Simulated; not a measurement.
# Ce11Ga22, a composed functional: a self-consistent calculation at fixed positions

Program: an electronic-structure code (development build), plane waves with its own PAW datasets. The cell is a slab in vacuum. It was generated, and needn't be a real material.

## Input

Lengths are in Å, energies in eV and positions fractional. Keys for the starting density, mixing and convergence are left out.

```yaml
crystal:
  lattice:
    - [4.285381, 0.0, 0.0]
    - [0.052774, -4.338333, 0.0]
    - [0.0, 0.0, 57.38630176]
  atoms:
    - { symbol: Ce, position: [0.98081, 0.751405, 0.17049192] }
    - { symbol: Ce, position: [0.001784, 0.257157, 0.23685768] }
    - { symbol: Ce, position: [0.012728, 0.781925, 0.30357094] }
    - { symbol: Ce, position: [0.034402, 0.302051, 0.36720899] }
    - { symbol: Ce, position: [0.032909, 0.827361, 0.43587402] }
    - { symbol: Ce, position: [0.018997, 0.3286, 0.49929975] }
    - { symbol: Ce, position: [0.058724, 0.818778, 0.56583211] }
    - { symbol: Ce, position: [0.052745, 0.386031, 0.63167803] }
    - { symbol: Ce, position: [0.068974, 0.837534, 0.70086576] }
    - { symbol: Ce, position: [0.05691, 0.360394, 0.76696779] }
    - { symbol: Ce, position: [0.088155, 0.867273, 0.83003553] }
    - { symbol: Ga, position: [0.478632, 0.264076, 0.19380839] }
    - { symbol: Ga, position: [0.547463, 0.729243, 0.2576178] }
    - { symbol: Ga, position: [0.515163, 0.274216, 0.32351989] }
    - { symbol: Ga, position: [0.511381, 0.823325, 0.39179933] }
    - { symbol: Ga, position: [0.538163, 0.311727, 0.45757004] }
    - { symbol: Ga, position: [0.524444, 0.815023, 0.52202021] }
    - { symbol: Ga, position: [0.574706, 0.351388, 0.5891343] }
    - { symbol: Ga, position: [0.598063, 0.839176, 0.65576663] }
    - { symbol: Ga, position: [0.554253, 0.351636, 0.72051861] }
    - { symbol: Ga, position: [0.566521, 0.875364, 0.78915222] }
    - { symbol: Ga, position: [0.590019, 0.398499, 0.85188103] }
    - { symbol: Ga, position: [0.479554, 0.250337, 0.14811897] }
    - { symbol: Ga, position: [0.499613, 0.783225, 0.21253772] }
    - { symbol: Ga, position: [0.514638, 0.266924, 0.28203773] }
    - { symbol: Ga, position: [0.511306, 0.785734, 0.34431144] }
    - { symbol: Ga, position: [0.540211, 0.306891, 0.41371528] }
    - { symbol: Ga, position: [0.535902, 0.788783, 0.47777796] }
    - { symbol: Ga, position: [0.528252, 0.320836, 0.54517101] }
    - { symbol: Ga, position: [0.562364, 0.855154, 0.61237935] }
    - { symbol: Ga, position: [0.558144, 0.348569, 0.67799868] }
    - { symbol: Ga, position: [0.578582, 0.864091, 0.73981634] }
    - { symbol: Ga, position: [0.588807, 0.400177, 0.81009991] }
kpoints:
  mp_grid: { grid: [4, 4, 1], shift: [0.5, 0.5, 0.0] }
magnetization:
  spin_polarized: false
scf:
  occupations: { method: fermi_dirac }
  lower_state_search: "off"
hamiltonian:
  pseudopotentials: { kind: paw }
  xc: { exchange: b88, correlation: vwn5 }
efield:
  axis: 3
  dipole_correction: true
basis:
  ecutwfc: 420
```

## Result

- Free energy: -157561.1564 eV per cell, -4774.5805 eV per atom (its zero depends on the PAW datasets)
- Energy extrapolated to zero smearing: -157559.6533 eV per cell
- Valence electrons: 418
- k-points at the start of the run: 8
- Spin: not polarised

Electrons near each atom are the smooth valence density's integral over a sphere (radii in Å: Ce 1.40, Ga 1.40). The spheres may overlap, only waves up to 11 Å⁻¹ are summed, and the values aren't ionic charges.

| Atom | Electrons |
|---|---|
| Ce 1 | 9.28 |
| Ce 2 | 9.30 |
| Ce 3 | 9.33 |
| Ce 4 | 9.28 |
| Ce 5 | 9.32 |
| Ce 6 | 9.30 |
| Ce 7 | 9.30 |
| Ce 8 | 9.31 |
| Ce 9 | 9.34 |
| Ce 10 | 9.27 |
| Ce 11 | 9.32 |
| Ga 12 | 12.28 |
| Ga 13 | 12.18 |
| Ga 14 | 12.32 |
| Ga 15 | 12.14 |
| Ga 16 | 12.31 |
| Ga 17 | 12.21 |
| Ga 18 | 12.22 |
| Ga 19 | 12.23 |
| Ga 20 | 12.31 |
| Ga 21 | 12.20 |
| Ga 22 | 11.93 |
| Ga 23 | 11.85 |
| Ga 24 | 12.26 |
| Ga 25 | 12.23 |
| Ga 26 | 12.22 |
| Ga 27 | 12.22 |
| Ga 28 | 12.31 |
| Ga 29 | 12.22 |
| Ga 30 | 12.23 |
| Ga 31 | 12.23 |
| Ga 32 | 12.20 |
| Ga 33 | 12.33 |

Long-wave Fourier components of the smooth valence density, as its integral over the cell times exp(-iG·r), in electrons:

| h k l | d, Å | Re | Im |
|---|---|---|---|
| 0 0 1 | 57.386 | -138 | 0.67 |
| 0 0 2 | 28.693 | -90.4 | 1.21 |
| 0 0 3 | 19.129 | -33.1 | 0.07 |
| 0 0 4 | 14.347 | 14.2 | -0.03 |
| 0 0 5 | 11.477 | 29.9 | -3.07 |
| 0 0 6 | 9.564 | 30.6 | 1.61 |
| 0 0 7 | 8.198 | 8.56 | -2.19 |
| 0 0 8 | 7.173 | -19.7 | 6.90 |
| 0 0 9 | 6.376 | -18.4 | -0.91 |
| 0 0 10 | 5.739 | -5.11 | -8.29 |
| 0 0 11 | 5.217 | 3.59 | 2.42 |
| 0 0 12 | 4.782 | 2.80 | 6.55 |
| 0 0 13 | 4.414 | 4.23 | -5.38 |
| 0 1 0 | 4.338 | -10.4 | -8.23 |

This state isn't known to be the ground state.
